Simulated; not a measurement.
# C4Mo8, r2SCAN: a self-consistent calculation at fixed positions

Program: an electronic-structure code (development build), plane waves with its own PAW datasets. The cell is strained, with displaced atoms. It was generated, and needn't be a real material.

## Input

Lengths are in Å, energies in eV and positions fractional. Keys for the starting density, mixing and convergence are left out.

```yaml
crystal:
  lattice:
    - [4.772695, -0.050496, -0.10372]
    - [-0.064253, 6.332655, -0.021568]
    - [-0.114125, -0.01865, 5.32502]
  atoms:
    - { symbol: C, position: [0.017111, 0.372012, 0.251726] }
    - { symbol: C, position: [0.505591, 0.124061, 0.743037] }
    - { symbol: C, position: [0.98493, 0.635448, 0.76715] }
    - { symbol: C, position: [0.500804, 0.882952, 0.241204] }
    - { symbol: Mo, position: [0.245907, 0.121122, 0.090525] }
    - { symbol: Mo, position: [0.249796, 0.387457, 0.586288] }
    - { symbol: Mo, position: [0.726822, 0.388923, 0.937402] }
    - { symbol: Mo, position: [0.769114, 0.134685, 0.417377] }
    - { symbol: Mo, position: [0.787376, 0.873956, 0.91345] }
    - { symbol: Mo, position: [0.731129, 0.635831, 0.408918] }
    - { symbol: Mo, position: [0.247148, 0.635332, 0.094938] }
    - { symbol: Mo, position: [0.234551, 0.873983, 0.572762] }
kpoints:
  mp_grid: { grid: [4, 3, 4], shift: [0.0, 0.0, 0.0] }
magnetization:
  spin_polarized: false
scf:
  occupations: { method: cold, width: 0.0393 }
  lower_state_search: "off"
hamiltonian:
  pseudopotentials: { kind: paw }
  xc: r2scan
basis:
  ecutwfc: 500
```

## Result

- Free energy: -40747.0810 eV per cell, -3395.5901 eV per atom (its zero depends on the PAW datasets)
- Energy extrapolated to zero smearing: -40747.0805 eV per cell
- Valence electrons: 128
- k-points at the start of the run: 26
- Spin: not polarised

Electrons near each atom are the smooth valence density's integral over a sphere (radii in Å: C 1.06, Mo 1.40). The spheres may overlap, only waves up to 11 Å⁻¹ are summed, and the values aren't ionic charges.

| Atom | Electrons |
|---|---|
| C 1 | 4.12 |
| C 2 | 3.93 |
| C 3 | 4.14 |
| C 4 | 4.09 |
| Mo 5 | 12.77 |
| Mo 6 | 12.73 |
| Mo 7 | 12.74 |
| Mo 8 | 12.75 |
| Mo 9 | 12.85 |
| Mo 10 | 12.73 |
| Mo 11 | 12.91 |
| Mo 12 | 12.72 |

Long-wave Fourier components of the smooth valence density, as its integral over the cell times exp(-iG·r), in electrons:

| h k l | d, Å | Re | Im |
|---|---|---|---|
| 0 1 0 | 6.332 | -0.28 | 2.41 |
| 0 0 1 | 5.321 | 0.21 | -3.23 |
| 1 0 0 | 4.769 | 2.49 | -0.43 |
| 0 1 -1 | 4.089 | -0.19 | 0.39 |
| 0 1 1 | 4.058 | -1.03 | 0.37 |
| 1 -1 0 | 3.848 | -3.24 | -2.15 |
| 1 1 0 | 3.771 | -2.80 | 0.98 |
| 1 0 -1 | 3.630 | 0.97 | 0.39 |
| 1 0 1 | 3.477 | -0.29 | 2.00 |
| 0 2 0 | 3.166 | -0.41 | -0.02 |
| 1 -1 -1 | 3.164 | -6.88 | -6.43 |
| 1 1 -1 | 3.135 | 9.85 | 1.18 |
| 1 -1 1 | 3.074 | 8.13 | -2.56 |
| 1 1 1 | 3.022 | -9.95 | 0.34 |

This state isn't known to be the ground state.
